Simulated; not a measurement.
# Si2Ag2Sr, PBE: a self-consistent calculation at fixed positions

Program: an electronic-structure code (development build), plane waves with its own PAW datasets. The cell is strained, with displaced atoms. It was generated, and needn't be a real material.

## Input

Lengths are in Å, energies in eV and positions fractional. Keys for the starting density, mixing and convergence are left out.

```yaml
crystal:
  lattice:
    - [-0.032633, 4.172397, 0.002228]
    - [4.325334, -0.032633, 0.038993]
    - [2.099702, 2.067217, -4.979155]
  atoms:
    - { symbol: Si, position: [0.373935, 0.344469, 0.247356] }
    - { symbol: Si, position: [0.600666, 0.627795, 0.753978] }
    - { symbol: Ag, position: [0.687198, 0.315133, 0.494308] }
    - { symbol: Ag, position: [0.271853, 0.761423, 0.517254] }
    - { symbol: Sr, position: [0.055915, 0.018227, 0.976363] }
kpoints:
  mp_grid: { grid: [5, 5, 4], shift: [0.5, 0.5, 0.5] }
magnetization:
  spin_polarized: false
scf:
  occupations: { method: fermi_dirac }
  lower_state_search: "off"
hamiltonian:
  pseudopotentials: { kind: paw }
  xc: pbe
basis:
  ecutwfc: 420
```

## Result

- Free energy: -19996.4118 eV per cell, -3999.2824 eV per atom (its zero depends on the PAW datasets)
- Energy extrapolated to zero smearing: -19996.3834 eV per cell
- Valence electrons: 56
- k-points at the start of the run: 50
- Spin: not polarised

Electrons near each atom are the smooth valence density's integral over a sphere (radii in Å: Si 1.40, Ag 1.40, Sr 1.40). The spheres may overlap, only waves up to 11 Å⁻¹ are summed, and the values aren't ionic charges.

| Atom | Electrons |
|---|---|
| Si 1 | 3.68 |
| Si 2 | 3.83 |
| Ag 3 | 18.55 |
| Ag 4 | 18.54 |
| Sr 5 | 8.19 |

Long-wave Fourier components of the smooth valence density, as its integral over the cell times exp(-iG·r), in electrons:

| h k l | d, Å | Re | Im |
|---|---|---|---|
| 0 0 1 | 4.999 | -24.9 | 2.26 |
| 0 1 0 | 3.996 | -1.21 | 0.27 |
| 0 1 1 | 3.943 | 5.77 | -0.84 |
| 1 0 0 | 3.852 | -4.85 | -3.31 |
| 1 0 1 | 3.849 | 13.0 | -0.52 |
| 1 -1 0 | 3.026 | -14.7 | -9.43 |
| 1 1 1 | 2.980 | -18.0 | 2.61 |
| 0 1 -1 | 2.663 | 10.2 | -2.02 |
| 0 1 2 | 2.617 | 4.03 | 0.93 |
| 1 0 -1 | 2.606 | 8.44 | -1.03 |
| 1 -1 1 | 2.602 | 22.1 | 6.08 |
| 1 0 2 | 2.602 | -4.20 | -0.64 |
| 1 -1 -1 | 2.575 | 22.8 | 6.80 |
| 1 1 0 | 2.575 | 25.2 | -4.16 |

This state isn't known to be the ground state.
